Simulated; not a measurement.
# Mo2Al2B2, r2SCAN: a self-consistent calculation at fixed positions

Program: an electronic-structure code (development build), plane waves with its own PAW datasets. The cell matches entry 1528606 of the Crystallography Open Database, at 1.040 times its volume per atom.

## Input

Lengths are in Å, energies in eV and positions fractional. Keys for the starting density, mixing and convergence are left out.

```yaml
crystal:
  lattice:
    - [3.25417, 0.0, 0.0]
    - [1.627085, -7.084304, 0.0]
    - [0.0, 0.0, -3.142726]
  atoms:
    - { symbol: Mo, position: [0.0891, 0.8218, 0.75] }
    - { symbol: Mo, position: [0.9109, 0.1782, 0.25] }
    - { symbol: Al, position: [0.304, 0.392, 0.75] }
    - { symbol: Al, position: [0.696, 0.608, 0.25] }
    - { symbol: B, position: [0.465, 0.07, 0.75] }
    - { symbol: B, position: [0.535, 0.93, 0.25] }
kpoints:
  mp_grid: { grid: [6, 3, 6], shift: [0.0, 0.5, 0.0] }
magnetization:
  spin_polarized: false
scf:
  occupations: { method: fermi_dirac }
  lower_state_search: "off"
hamiltonian:
  pseudopotentials: { kind: paw }
  xc: r2scan
basis:
  ecutwfc: 500
```

## Result

- Free energy: -11331.9276 eV per cell, -1888.6546 eV per atom (its zero depends on the PAW datasets)
- Energy extrapolated to zero smearing: -11331.9085 eV per cell
- Valence electrons: 40
- k-points at the start of the run: 40
- Spin: not polarised

Electrons near each atom are the smooth valence density's integral over a sphere (radii in Å: Mo 1.40, Al 1.40, B 1.15). The spheres may overlap, only waves up to 11 Å⁻¹ are summed, and the values aren't ionic charges.

| Atom | Electrons |
|---|---|
| Mo 1 | 12.90 |
| Mo 2 | 12.90 |
| Al 3 | 2.42 |
| Al 4 | 2.42 |
| B 5 | 3.17 |
| B 6 | 3.17 |

Long-wave Fourier components of the smooth valence density, as its integral over the cell times exp(-iG·r), in electrons:

| h k l | d, Å | Re | Im |
|---|---|---|---|
| 0 1 0 | 7.084 | 12.0 | 0.00 |
| 0 2 0 | 3.542 | -8.66 | 0.00 |
| 1 0 0 | 3.172 | 10.5 | 0.00 |
| 1 1 0 | 3.172 | 10.5 | 0.00 |
| 0 1 1 | 2.873 | -11.6 | 0.00 |
| 0 1 -1 | 2.873 | 11.6 | 0.00 |
| 1 2 0 | 2.680 | -2.82 | 0.00 |
| 1 -1 0 | 2.680 | -2.82 | 0.00 |
| 0 3 0 | 2.361 | -10.5 | 0.00 |
| 0 2 1 | 2.351 | -7.57 | 0.00 |
| 0 2 -1 | 2.351 | 7.57 | 0.00 |
| 1 0 1 | 2.232 | 5.79 | 0.00 |
| 1 0 -1 | 2.232 | -5.79 | 0.00 |
| 1 1 1 | 2.232 | -5.79 | 0.00 |

This state isn't known to be the ground state.
